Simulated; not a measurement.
# Au2Se6Cs2, PBE: a self-consistent calculation at fixed positions

Program: an electronic-structure code (development build), plane waves with its own PAW datasets. The cell matches entry 1510105 of the Crystallography Open Database, at 1.027 times its volume per atom.

## Input

Lengths are in Å, energies in eV and positions fractional. Keys for the starting density, mixing and convergence are left out.

```yaml
crystal:
  lattice:
    - [6.540832, 0.0, 0.0]
    - [3.270416, -6.956003, 0.0]
    - [2.912905, 0.0, -7.148555]
  atoms:
    - { symbol: Au, position: [0.578, 0.844, 0.75] }
    - { symbol: Au, position: [0.422, 0.156, 0.25] }
    - { symbol: Se, position: [0.195, 0.61, 0.75] }
    - { symbol: Se, position: [0.805, 0.39, 0.25] }
    - { symbol: Se, position: [0.8047, 0.8226, 0.9443] }
    - { symbol: Se, position: [0.3727, 0.8226, 0.5557] }
    - { symbol: Se, position: [0.1953, 0.1774, 0.0557] }
    - { symbol: Se, position: [0.6273, 0.1774, 0.4443] }
    - { symbol: Cs, position: [0.1476, 0.7048, 0.25] }
    - { symbol: Cs, position: [0.8524, 0.2952, 0.75] }
kpoints:
  mp_grid: { grid: [3, 3, 3], shift: [0.0, 0.5, 0.5] }
magnetization:
  spin_polarized: false
scf:
  occupations: { method: fermi_dirac }
  lower_state_search: "off"
hamiltonian:
  pseudopotentials: { kind: paw }
  xc: pbe
basis:
  ecutwfc: 420
```

## Result

- Free energy: -70459.6768 eV per cell, -7045.9677 eV per atom (its zero depends on the PAW datasets)
- Energy extrapolated to zero smearing: -70459.6764 eV per cell
- Valence electrons: 152
- k-points at the start of the run: 10
- Spin: not polarised

Electrons near each atom are the smooth valence density's integral over a sphere (radii in Å: Au 1.40, Se 1.40, Cs 1.40). The spheres may overlap, only waves up to 11 Å⁻¹ are summed, and the values aren't ionic charges.

| Atom | Electrons |
|---|---|
| Au 1 | 17.90 |
| Au 2 | 17.90 |
| Se 3 | 14.96 |
| Se 4 | 14.96 |
| Se 5 | 15.03 |
| Se 6 | 15.03 |
| Se 7 | 15.03 |
| Se 8 | 15.03 |
| Cs 9 | 6.68 |
| Cs 10 | 6.68 |

Long-wave Fourier components of the smooth valence density, as the integral over the cell of the density times exp(-iG·r), in electrons:

| h k l | d, Å | Re | Im |
|---|---|---|---|
| 0 1 0 | 6.956 | 18.5 | 0.00 |
| 1 0 0 | 5.554 | -21.9 | 0.00 |
| 1 1 0 | 5.554 | -21.9 | 0.00 |
| 1 0 1 | 5.379 | 26.2 | 0.00 |
| 1 1 1 | 5.379 | -26.2 | 0.00 |
| 0 1 1 | 4.985 | -49.3 | 0.00 |
| 0 1 -1 | 4.985 | 49.3 | 0.00 |
| 1 0 -1 | 3.795 | 22.7 | 0.00 |
| 1 1 -1 | 3.795 | -22.7 | 0.00 |
| 1 2 0 | 3.682 | -30.1 | 0.00 |
| 1 -1 0 | 3.682 | -30.1 | 0.00 |
| 1 0 2 | 3.631 | -21.6 | 0.00 |
| 1 1 2 | 3.631 | -21.6 | 0.00 |
| 1 2 1 | 3.630 | 1.43 | 0.00 |

This state isn't known to be the ground state.
